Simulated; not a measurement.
# Eu2Pt2S2F2, r2SCAN +U: a self-consistent calculation at fixed positions

Program: an electronic-structure code (development build), plane waves with its own PAW datasets. The cell is a known structure type with other elements put in, at an estimated volume. It was generated, and needn't be a real material.

## Input

Lengths are in Å, energies in eV and positions fractional. Keys for the starting density, mixing and convergence are left out.

```yaml
crystal:
  lattice:
    - [3.97222, 0.0, 0.0]
    - [0.0, 3.97222, 0.0]
    - [0.0, 0.0, 8.814333]
  atoms:
    - { symbol: Eu, position: [0.25, 0.25, 0.34758] }
    - { symbol: Eu, position: [0.75, 0.75, 0.65242] }
    - { symbol: Pt, position: [0.75, 0.25, 0.0] }
    - { symbol: Pt, position: [0.25, 0.75, 0.0] }
    - { symbol: S, position: [0.75, 0.75, 0.1968] }
    - { symbol: S, position: [0.25, 0.25, 0.8032] }
    - { symbol: F, position: [0.75, 0.25, 0.5] }
    - { symbol: F, position: [0.25, 0.75, 0.5] }
kpoints:
  mp_grid: { grid: [5, 5, 2], shift: [0.0, 0.0, 0.0] }
magnetization:
  spin_polarized: false
scf:
  occupations: { method: fermi_dirac, width: 0.0126 }
hamiltonian:
  pseudopotentials: { kind: paw }
  xc: r2scan
  hubbard:
    projectors: all-electron-ortho-atomic
    sites: [{ species: Eu, l: f, u_eff: 6.35 }]
basis:
  ecutwfc: 500
```

## Result

- Free energy: -46058.0482 eV per cell, -5757.2560 eV per atom (its zero depends on the PAW datasets)
- Energy extrapolated to zero smearing: -46058.0468 eV per cell
- Valence electrons: 96
- k-points at the start of the run: 26 (the crystal's symmetry wasn't imposed)
- Spin: not polarised

Electrons near each atom are the smooth valence density's integral over a sphere (radii in Å: Eu 1.40, Pt 1.40, S 1.32, F 0.96). The spheres may overlap, only waves up to 11 Å⁻¹ are summed, and the values aren't ionic charges.

| Atom | Electrons |
|---|---|
| Eu 1 | 14.53 |
| Eu 2 | 14.53 |
| Pt 3 | 16.98 |
| Pt 4 | 16.98 |
| S 5 | 5.38 |
| S 6 | 5.38 |
| F 7 | 6.79 |
| F 8 | 6.79 |

Eigenvalues of the Hubbard occupation matrices (for one spin):

- Eu 1 4f: 0.01 0.01 0.01 0.07 1.00 1.00 1.00
- Eu 2 4f: 0.01 0.01 0.01 0.07 1.00 1.00 1.00

Long-wave Fourier components of the smooth valence density, as its integral over the cell times exp(-iG·r), in electrons:

| h k l | d, Å | Re | Im |
|---|---|---|---|
| 0 0 1 | 8.814 | 6.07 | 0.00 |
| 0 0 2 | 4.407 | 25.6 | 0.00 |
| 0 1 1 | 3.622 | -11.5 | 0.00 |
| 0 1 -1 | 3.622 | 11.5 | 0.00 |
| 1 0 1 | 3.622 | -11.5 | 0.00 |
| 1 0 -1 | 3.622 | 11.5 | 0.00 |
| 0 1 2 | 2.951 | 20.5 | 0.00 |
| 0 1 -2 | 2.951 | -20.5 | 0.00 |
| 1 0 2 | 2.951 | 20.5 | 0.00 |
| 1 0 -2 | 2.951 | -20.5 | 0.00 |
| 0 0 3 | 2.938 | 24.5 | 0.00 |
| 1 1 0 | 2.809 | 8.62 | 0.00 |
| 1 -1 0 | 2.809 | -8.62 | 0.00 |
| 1 1 1 | 2.676 | 17.7 | 0.00 |

This state isn't known to be the ground state.
